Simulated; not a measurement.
# Ti4Mn2O8, a composed functional +U: a self-consistent calculation at fixed positions

Program: an electronic-structure code (development build), plane waves with its own PAW datasets. The cell is a known structure type with other elements put in, at an estimated volume. It was generated, and needn't be a real material.

## Input

Lengths are in Å, energies in eV and positions fractional. Keys for the starting density, mixing and convergence are left out.

```yaml
crystal:
  lattice:
    - [0.0, 4.18483044, 4.18483044]
    - [4.18483044, 0.0, 4.18483044]
    - [4.18483044, 4.18483044, 0.0]
  atoms:
    - { symbol: Ti, position: [0.5, 0.5, 0.5] }
    - { symbol: Ti, position: [0.0, 0.5, 0.5] }
    - { symbol: Ti, position: [0.5, 0.5, 0.0] }
    - { symbol: Ti, position: [0.5, 0.0, 0.5] }
    - { symbol: Mn, position: [0.875, 0.875, 0.875] }
    - { symbol: Mn, position: [0.125, 0.125, 0.125] }
    - { symbol: O, position: [0.25, 0.25, 0.25] }
    - { symbol: O, position: [0.25, 0.75, 0.75] }
    - { symbol: O, position: [0.25, 0.25, 0.75] }
    - { symbol: O, position: [0.75, 0.25, 0.75] }
    - { symbol: O, position: [0.75, 0.25, 0.25] }
    - { symbol: O, position: [0.75, 0.75, 0.75] }
    - { symbol: O, position: [0.25, 0.75, 0.25] }
    - { symbol: O, position: [0.75, 0.75, 0.25] }
kpoints:
  mp_grid: { grid: [4, 4, 4], shift: [0.0, 0.0, 0.0] }
magnetization:
  spin_polarized: false
scf:
  occupations: { method: tetrahedron }
  lower_state_search: "off"
hamiltonian:
  pseudopotentials: { kind: paw }
  xc: { exchange: { b88: 0.62, pbe: 0.38 }, correlation: pbesol }
  hubbard:
    projectors: all-electron-ortho-atomic
    sites:
      - { species: Mn, l: d, u_eff: 6.33 }
      - { species: Ti, l: d, u_eff: 3.23 }
basis:
  ecutwfc: 420
```

## Result

- Free energy: -22387.6091 eV per cell, -1599.1149 eV per atom (its zero depends on the PAW datasets)
- Valence electrons: 126
- k-points at the start of the run: 8
- Spin: not polarised

Electrons near each atom are the smooth valence density's integral over a sphere (radii in Å: Ti 1.40, Mn 1.40, O 0.95). The spheres may overlap, only waves up to 11 Å⁻¹ are summed, and the values aren't ionic charges.

| Atom | Electrons |
|---|---|
| Ti 1 | 11.39 |
| Ti 2 | 11.39 |
| Ti 3 | 11.39 |
| Ti 4 | 11.39 |
| Mn 5 | 15.93 |
| Mn 6 | 15.93 |
| O 7 | 5.83 |
| O 8 | 5.83 |
| O 9 | 5.83 |
| O 10 | 5.83 |
| O 11 | 5.83 |
| O 12 | 5.83 |
| O 13 | 5.83 |
| O 14 | 5.83 |

Eigenvalues of the Hubbard occupation matrices (for one spin):

- Ti 1 3d: 0.19 0.19 0.22 0.22 0.45
- Ti 2 3d: 0.19 0.19 0.22 0.22 0.45
- Ti 3 3d: 0.19 0.19 0.22 0.22 0.45
- Ti 4 3d: 0.19 0.19 0.22 0.22 0.45
- Mn 5 3d: 0.23 0.23 0.23 0.99 0.99
- Mn 6 3d: 0.23 0.23 0.23 0.99 0.99

Long-wave Fourier components of the smooth valence density, as its integral over the cell times exp(-iG·r), in electrons:

| h k l | d, Å | Re | Im |
|---|---|---|---|
| 0 0 1 | 4.832 | -1.23 | 0.00 |
| 0 1 0 | 4.832 | -1.23 | 0.00 |
| 1 0 0 | 4.832 | -1.23 | 0.00 |
| 1 1 1 | 4.832 | 1.23 | 0.00 |
| 0 1 -1 | 2.959 | 20.6 | 0.00 |
| 1 0 -1 | 2.959 | 20.6 | 0.00 |
| 1 1 2 | 2.959 | -20.6 | 0.00 |
| 1 -1 0 | 2.959 | 20.6 | 0.00 |
| 1 2 1 | 2.959 | -20.6 | 0.00 |
| 2 1 1 | 2.959 | -20.6 | 0.00 |
| 0 1 2 | 2.523 | -25.6 | 0.00 |
| 0 2 1 | 2.523 | -25.6 | 0.00 |
| 1 0 2 | 2.523 | -25.6 | 0.00 |
| 1 1 -1 | 2.523 | 25.6 | 0.00 |

This state isn't known to be the ground state.
